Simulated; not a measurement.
# N4Li4H8, a composed functional: a self-consistent calculation at fixed positions

Program: an electronic-structure code (development build), plane waves with its own PAW datasets. The cell is a slab in vacuum. It was generated, and needn't be a real material.

## Input

Lengths are in Å, energies in eV and positions fractional. Keys for the starting density, mixing and convergence are left out.

```yaml
crystal:
  lattice:
    - [4.959257, 0.0, 0.0]
    - [0.047474, -4.97796, 0.0]
    - [0.0, 0.0, 21.2355261]
  atoms:
    - { symbol: "N", position: [0.632594, 0.926294, 0.50819155] }
    - { symbol: "N", position: [0.603506, 0.387474, 0.40390689] }
    - { symbol: "N", position: [0.100289, 0.399448, 0.51489064] }
    - { symbol: "N", position: [0.08174, 0.939866, 0.40291002] }
    - { symbol: Li, position: [0.838039, 0.666057, 0.45420639] }
    - { symbol: Li, position: [0.353436, 0.164114, 0.46042663] }
    - { symbol: H, position: [0.472472, 0.795208, 0.51164633] }
    - { symbol: H, position: [0.463276, 0.554674, 0.40027264] }
    - { symbol: H, position: [0.24324, 0.549057, 0.51275659] }
    - { symbol: H, position: [0.214002, 0.76851, 0.40059894] }
    - { symbol: H, position: [0.642735, 0.999312, 0.55818432] }
    - { symbol: H, position: [0.184503, 0.890403, 0.59972737] }
    - { symbol: H, position: [0.10087, 0.343956, 0.55367067] }
    - { symbol: H, position: [0.553911, 0.454115, 0.59461902] }
    - { symbol: Li, position: [0.858882, 0.159009, 0.45889054] }
    - { symbol: Li, position: [0.864568, 0.658113, 0.57107837] }
kpoints:
  mp_grid: { grid: [4, 4, 1], shift: [0.5, 0.5, 0.0] }
magnetization:
  spin_polarized: false
scf:
  occupations: { method: cold, width: 0.1723 }
  lower_state_search: "off"
hamiltonian:
  pseudopotentials: { kind: paw }
  xc: { exchange: r2scan, correlation: pbesol }
efield:
  axis: 3
  dipole_correction: true
basis:
  ecutwfc: 500
```

## Result

- Free energy: -2489.1726 eV per cell, -155.5733 eV per atom (its zero depends on the PAW datasets)
- Energy extrapolated to zero smearing: -2489.1532 eV per cell
- Valence electrons: 40
- k-points at the start of the run: 8
- Spin: not polarised

Electrons near each atom are the smooth valence density's integral over a sphere (radii in Å: N 1.02, Li 1.40, H 0.66). The spheres may overlap, only waves up to 11 Å⁻¹ are summed, and the values aren't ionic charges.

| Atom | Electrons |
|---|---|
| N 1 | 5.19 |
| N 2 | 4.68 |
| N 3 | 5.43 |
| N 4 | 4.70 |
| Li 5 | 3.19 |
| Li 6 | 3.27 |
| H 7 | 0.95 |
| H 8 | 0.88 |
| H 9 | 0.95 |
| H 10 | 0.89 |
| H 11 | 0.80 |
| H 12 | 0.50 |
| H 13 | 1.31 |
| H 14 | 0.51 |
| Li 15 | 3.66 |
| Li 16 | 2.86 |

Long-wave Fourier components of the smooth valence density, as its integral over the cell times exp(-iG·r), in electrons:

| h k l | d, Å | Re | Im |
|---|---|---|---|
| 0 0 1 | 21.235 | -36.3 | -5.21 |
| 0 0 2 | 10.618 | 26.6 | 8.28 |
| 0 0 3 | 7.079 | -14.6 | -8.06 |
| 0 0 4 | 5.309 | 4.22 | 4.92 |
| 0 1 0 | 4.978 | 0.26 | -0.41 |
| 1 0 0 | 4.959 | 2.13 | 2.69 |
| 0 1 1 | 4.847 | -1.66 | -0.56 |
| 0 1 -1 | 4.847 | 1.04 | 1.62 |
| 1 0 1 | 4.829 | -1.95 | -2.41 |
| 1 0 -1 | 4.829 | -2.11 | -2.82 |
| 0 1 2 | 4.507 | 2.80 | 1.12 |
| 0 1 -2 | 4.507 | -1.91 | -2.79 |
| 1 0 2 | 4.493 | 1.53 | 1.96 |
| 1 0 -2 | 4.493 | 1.90 | 2.77 |

This state isn't known to be the ground state.
